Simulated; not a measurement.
# Mn3Rh3Sb3, r2SCAN: a self-consistent calculation at fixed positions

Program: an electronic-structure code (development build), plane waves with its own PAW datasets. The cell is a known structure type with other elements put in, then strained and with its atoms displaced. It was generated, and needn't be a real material.

## Input

Lengths are in Å, energies in eV and positions fractional. Keys for the starting density, mixing and convergence are left out.

```yaml
crystal:
  lattice:
    - [6.741186, -0.049385, -0.019091]
    - [-3.413362, 5.890047, 0.047323]
    - [-0.010938, 0.024994, 3.847185]
  atoms:
    - { symbol: Mn, position: [0.574377, 0.011747, 0.434734] }
    - { symbol: Mn, position: [0.420742, 0.434067, 0.469295] }
    - { symbol: Mn, position: [0.024073, 0.564123, 0.527077] }
    - { symbol: Rh, position: [0.283979, 0.04304, 0.993095] }
    - { symbol: Rh, position: [0.755991, 0.745926, 0.976891] }
    - { symbol: Rh, position: [0.975727, 0.227427, 0.970398] }
    - { symbol: Sb, position: [0.986869, 0.967192, 0.498363] }
    - { symbol: Sb, position: [0.326539, 0.635577, 0.003338] }
    - { symbol: Sb, position: [0.646332, 0.317964, 0.943013] }
kpoints:
  mp_grid: { grid: [3, 3, 5], shift: [0.0, 0.0, 0.0] }
magnetization:
  spin_polarized: false
scf:
  occupations: { method: tetrahedron }
  lower_state_search: "off"
hamiltonian:
  pseudopotentials: { kind: paw }
  xc: r2scan
basis:
  ecutwfc: 500
```

## Result

- Free energy: -50449.1958 eV per cell, -5605.4662 eV per atom (its zero depends on the PAW datasets)
- Valence electrons: 141
- k-points at the start of the run: 23
- Spin: not polarised

Electrons near each atom are the smooth valence density's integral over a sphere (radii in Å: Mn 1.40, Rh 1.40, Sb 1.40). The spheres may overlap, only waves up to 11 Å⁻¹ are summed, and the values aren't ionic charges.

| Atom | Electrons |
|---|---|
| Mn 1 | 14.25 |
| Mn 2 | 14.36 |
| Mn 3 | 14.27 |
| Rh 4 | 16.66 |
| Rh 5 | 16.60 |
| Rh 6 | 16.44 |
| Sb 7 | 13.52 |
| Sb 8 | 13.40 |
| Sb 9 | 13.67 |

Long-wave Fourier components of the smooth valence density, as its integral over the cell times exp(-iG·r), in electrons:

| h k l | d, Å | Re | Im |
|---|---|---|---|
| 1 -1 0 | 5.881 | 5.56 | 1.11 |
| 0 1 0 | 5.864 | 3.65 | -4.42 |
| 1 0 0 | 5.808 | 0.68 | 0.08 |
| 0 0 1 | 3.847 | 13.7 | 3.18 |
| 1 -2 0 | 3.404 | 6.81 | -14.7 |
| 2 -1 0 | 3.370 | 3.38 | 9.63 |
| 1 1 0 | 3.361 | 2.08 | 6.13 |
| 1 -1 -1 | 3.236 | -0.06 | -1.01 |
| 0 1 1 | 3.236 | 4.77 | -9.65 |
| 1 0 1 | 3.209 | -5.37 | 9.59 |
| 1 0 -1 | 3.205 | 0.70 | -5.61 |
| 1 -1 1 | 3.203 | 7.66 | -0.61 |
| 0 1 -1 | 3.198 | 1.10 | -0.14 |
| 2 -2 0 | 2.941 | 13.0 | -4.14 |

This state isn't known to be the ground state.
